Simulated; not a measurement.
# O6Au4, PBE: a self-consistent calculation at fixed positions

Program: an electronic-structure code (development build), plane waves with its own PAW datasets. The cell is strained, with displaced atoms. It was generated, and needn't be a real material.

## Input

Lengths are in Å, energies in eV and positions fractional. Keys for the starting density, mixing and convergence are left out.

```yaml
crystal:
  lattice:
    - [-0.069958, 0.020539, 3.846216]
    - [-0.010449, -5.145311, 1.89496]
    - [6.444512, -0.040178, -2.040011]
  atoms:
    - { symbol: O, position: [0.809446, 0.005291, 0.997488] }
    - { symbol: O, position: [0.575154, 0.503477, 0.495637] }
    - { symbol: O, position: [0.931922, 0.539571, 0.159726] }
    - { symbol: O, position: [0.307912, 0.475713, 0.832042] }
    - { symbol: O, position: [0.523339, 0.029887, 0.343579] }
    - { symbol: O, position: [0.232207, 0.960474, 0.66054] }
    - { symbol: Au, position: [0.583912, 0.743409, 0.91133] }
    - { symbol: Au, position: [0.402454, 0.272737, 0.087547] }
    - { symbol: Au, position: [0.43299, 0.225935, 0.5874] }
    - { symbol: Au, position: [0.065376, 0.773304, 0.398552] }
kpoints:
  mp_grid: { grid: [5, 4, 3], shift: [0.5, 0.0, 0.5] }
magnetization:
  spin_polarized: false
scf:
  occupations: { method: methfessel_paxton, width: 0.0266 }
  lower_state_search: "off"
hamiltonian:
  pseudopotentials: { kind: paw }
  xc: pbe
basis:
  ecutwfc: 420
```

## Result

- Free energy: -55987.1370 eV per cell, -5598.7137 eV per atom (its zero depends on the PAW datasets)
- Energy extrapolated to zero smearing: -55987.1370 eV per cell
- Valence electrons: 112
- k-points at the start of the run: 31
- Spin: not polarised

Electrons near each atom are the smooth valence density's integral over a sphere (radii in Å: O 0.95, Au 1.40). The spheres may overlap, only waves up to 11 Å⁻¹ are summed, and the values aren't ionic charges.

| Atom | Electrons |
|---|---|
| O 1 | 5.69 |
| O 2 | 5.61 |
| O 3 | 5.70 |
| O 4 | 5.64 |
| O 5 | 5.68 |
| O 6 | 5.70 |
| Au 7 | 18.45 |
| Au 8 | 18.09 |
| Au 9 | 18.18 |
| Au 10 | 18.26 |

Long-wave Fourier components of the smooth valence density, as the integral over the cell of the density times exp(-iG·r), in electrons:

| h k l | d, Å | Re | Im |
|---|---|---|---|
| 0 0 1 | 6.406 | 0.41 | -0.96 |
| 0 1 0 | 5.155 | 1.72 | 0.90 |
| 0 1 1 | 4.034 | -5.16 | 1.23 |
| 0 1 -1 | 3.998 | -6.58 | -0.05 |
| 1 0 -1 | 3.513 | -10.6 | 25.3 |
| 1 1 -1 | 3.484 | -25.4 | -9.94 |
| 1 0 0 | 3.445 | -25.4 | -11.1 |
| 1 1 0 | 3.429 | -12.3 | 24.6 |
| 0 0 2 | 3.203 | 21.1 | 1.14 |
| 1 0 -2 | 2.811 | -1.56 | -4.05 |
| 1 1 -2 | 2.791 | -5.69 | -2.03 |
| 0 1 2 | 2.732 | -34.4 | -0.95 |
| 0 1 -2 | 2.710 | 35.7 | -3.23 |
| 1 0 1 | 2.709 | -3.97 | -2.37 |

This state isn't known to be the ground state.
